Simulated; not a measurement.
# Er2Cl2O4H4, a composed functional: a self-consistent calculation at fixed positions

Program: an electronic-structure code (development build), plane waves with its own PAW datasets. The cell is a slab in vacuum. It was generated, and needn't be a real material.

## Input

Lengths are in Å, energies in eV and positions fractional. Keys for the starting density, mixing and convergence are left out.

```yaml
crystal:
  lattice:
    - [6.13883, 0.0, 0.0]
    - [0.047236, -3.561659, 0.0]
    - [0.0, 0.0, 22.51930481]
  atoms:
    - { symbol: Er, position: [0.092931, 0.71248, 0.53119994] }
    - { symbol: Er, position: [0.595386, 0.230778, 0.46787778] }
    - { symbol: Cl, position: [0.941362, 0.202887, 0.62254608] }
    - { symbol: Cl, position: [0.740538, 0.752246, 0.37745393] }
    - { symbol: O, position: [0.97987, 0.229191, 0.47350287] }
    - { symbol: O, position: [0.706846, 0.720399, 0.52684007] }
    - { symbol: H, position: [0.044785, 0.236395, 0.43351195] }
    - { symbol: H, position: [0.641822, 0.708265, 0.56667087] }
    - { symbol: O, position: [0.343988, 0.216724, 0.54546787] }
    - { symbol: O, position: [0.342265, 0.73185, 0.45393325] }
    - { symbol: H, position: [0.409421, 0.209816, 0.58677508] }
    - { symbol: H, position: [0.283676, 0.74353, 0.41266639] }
kpoints:
  mp_grid: { grid: [3, 5, 1], shift: [0.5, 0.5, 0.0] }
magnetization:
  spin_polarized: false
scf:
  occupations: { method: fermi_dirac }
  lower_state_search: standard
hamiltonian:
  pseudopotentials: { kind: paw }
  xc: { exchange: r2scan, correlation: pbesol }
efield:
  axis: 3
  dipole_correction: true
basis:
  ecutwfc: 500
```

## Result

- Free energy: -28747.2934 eV per cell, -2395.6078 eV per atom (its zero depends on the PAW datasets)
- Valence electrons: 86
- Spin: not polarised

Electrons near each atom are the smooth valence density's integral over a sphere (radii in Å: Er 1.40, Cl 1.28, O 0.95, H 0.66). The spheres may overlap, only waves up to 11 Å⁻¹ are summed, and the values aren't ionic charges.

| Atom | Electrons |
|---|---|
| Er 1 | 19.85 |
| Er 2 | 19.85 |
| Cl 3 | 6.23 |
| Cl 4 | 6.24 |
| O 5 | 5.92 |
| O 6 | 5.92 |
| H 7 | 1.01 |
| H 8 | 1.01 |
| O 9 | 5.88 |
| O 10 | 5.90 |
| H 11 | 0.94 |
| H 12 | 0.98 |

Long-wave Fourier components of the smooth valence density, as the integral over the cell of the density times exp(-iG·r), in electrons:

| h k l | d, Å | Re | Im |
|---|---|---|---|
| 0 0 1 | 22.519 | -79.2 | -0.13 |
| 0 0 2 | 11.260 | 62.4 | 0.24 |
| 0 0 3 | 7.506 | -42.8 | -0.30 |
| 1 0 0 | 6.138 | 2.84 | 4.57 |
| 1 0 1 | 5.922 | 4.00 | 5.99 |
| 1 0 -1 | 5.922 | -7.18 | -11.1 |
| 0 0 4 | 5.630 | 27.3 | 0.30 |
| 1 0 2 | 5.389 | -10.5 | -16.1 |
| 1 0 -2 | 5.389 | 8.14 | 12.3 |
| 1 0 3 | 4.752 | 13.9 | 21.4 |
| 1 0 -3 | 4.752 | -7.22 | -10.4 |
| 0 0 5 | 4.504 | -18.1 | -0.25 |
| 1 0 4 | 4.149 | -13.1 | -20.5 |
| 1 0 -4 | 4.149 | 6.93 | 9.53 |

This state isn't known to be the ground state. Spin polarisation was switched off, and a magnetic state may lie much lower.
